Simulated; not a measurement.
# Ni2F4, PBE +U: a self-consistent calculation at fixed positions

Program: an electronic-structure code (development build), plane waves with its own PAW datasets. The cell matches entry 9007538 of the Crystallography Open Database, at 0.990 times its volume per atom.

## Input

Lengths are in Å, energies in eV and positions fractional. Keys for the starting density, mixing and convergence are left out.

```yaml
crystal:
  lattice:
    - [4.63473472, 0.0, 0.0]
    - [0.0, 4.63473472, 0.0]
    - [0.0, 0.0, 3.07380854]
  atoms:
    - { symbol: Ni, position: [0.0, 0.0, 0.0], spin: 2.0 }
    - { symbol: Ni, position: [0.5, 0.5, 0.5], spin: -2.0 }
    - { symbol: F, position: [0.3012, 0.3012, 0.0] }
    - { symbol: F, position: [0.1988, 0.8012, 0.5] }
    - { symbol: F, position: [0.6988, 0.6988, 0.0] }
    - { symbol: F, position: [0.8012, 0.1988, 0.5] }
kpoints:
  mp_grid: { grid: [4, 4, 6], shift: [0.0, 0.0, 0.0] }
magnetization:
  spin_polarized: true
scf:
  occupations: { method: fermi_dirac }
hamiltonian:
  pseudopotentials: { kind: paw }
  xc: pbe
  hubbard:
    projectors: all-electron-ortho-atomic
    sites: [{ species: Ni, l: d, u_eff: 3.02 }]
basis:
  ecutwfc: 420
```

## Result

- Free energy: -14911.1670 eV per cell, -2485.1945 eV per atom (its zero depends on the PAW datasets)
- Energy extrapolated to zero smearing: -14911.1670 eV per cell
- Valence electrons: 64
- k-points at the start of the run: 28
- Spin: collinear
- Total spin moment of the cell: about 0.0 μB

Electrons near each atom are the smooth valence density's integral over a sphere (radii in Å: Ni 1.38, F 0.96). The spheres may overlap, only waves up to 11 Å⁻¹ are summed, and the values aren't ionic charges. The spin moments are the program's own, from other spheres that don't overlap.

| Atom | Electrons | Spin moment, μB |
|---|---|---|
| Ni 1 | 17.65 | 1.69 |
| Ni 2 | 17.65 | -1.69 |
| F 3 | 6.74 | -0.03 |
| F 4 | 6.74 | 0.03 |
| F 5 | 6.74 | -0.03 |
| F 6 | 6.74 | 0.03 |

Long-wave Fourier components of the smooth valence density, as its integral over the cell times exp(-iG·r), in electrons:

| h k l | d, Å | Re | Im |
|---|---|---|---|
| 1 1 0 | 3.277 | 30.0 | 0.00 |
| 1 -1 0 | 3.277 | 30.0 | 0.00 |
| 0 1 1 | 2.562 | 18.5 | 0.00 |
| 0 1 -1 | 2.562 | 18.5 | 0.00 |
| 1 0 1 | 2.562 | 18.5 | 0.00 |
| 1 0 -1 | 2.562 | 18.5 | 0.00 |
| 0 2 0 | 2.317 | 8.70 | 0.00 |
| 2 0 0 | 2.317 | 8.70 | 0.00 |
| 1 1 1 | 2.242 | -16.1 | 0.00 |
| 1 1 -1 | 2.242 | -16.1 | 0.00 |
| 1 -1 1 | 2.242 | 16.1 | 0.00 |
| 1 -1 -1 | 2.242 | 16.1 | 0.00 |
| 1 2 0 | 2.073 | 9.43 | 0.00 |
| 1 -2 0 | 2.073 | -9.43 | 0.00 |

This state isn't known to be the ground state.
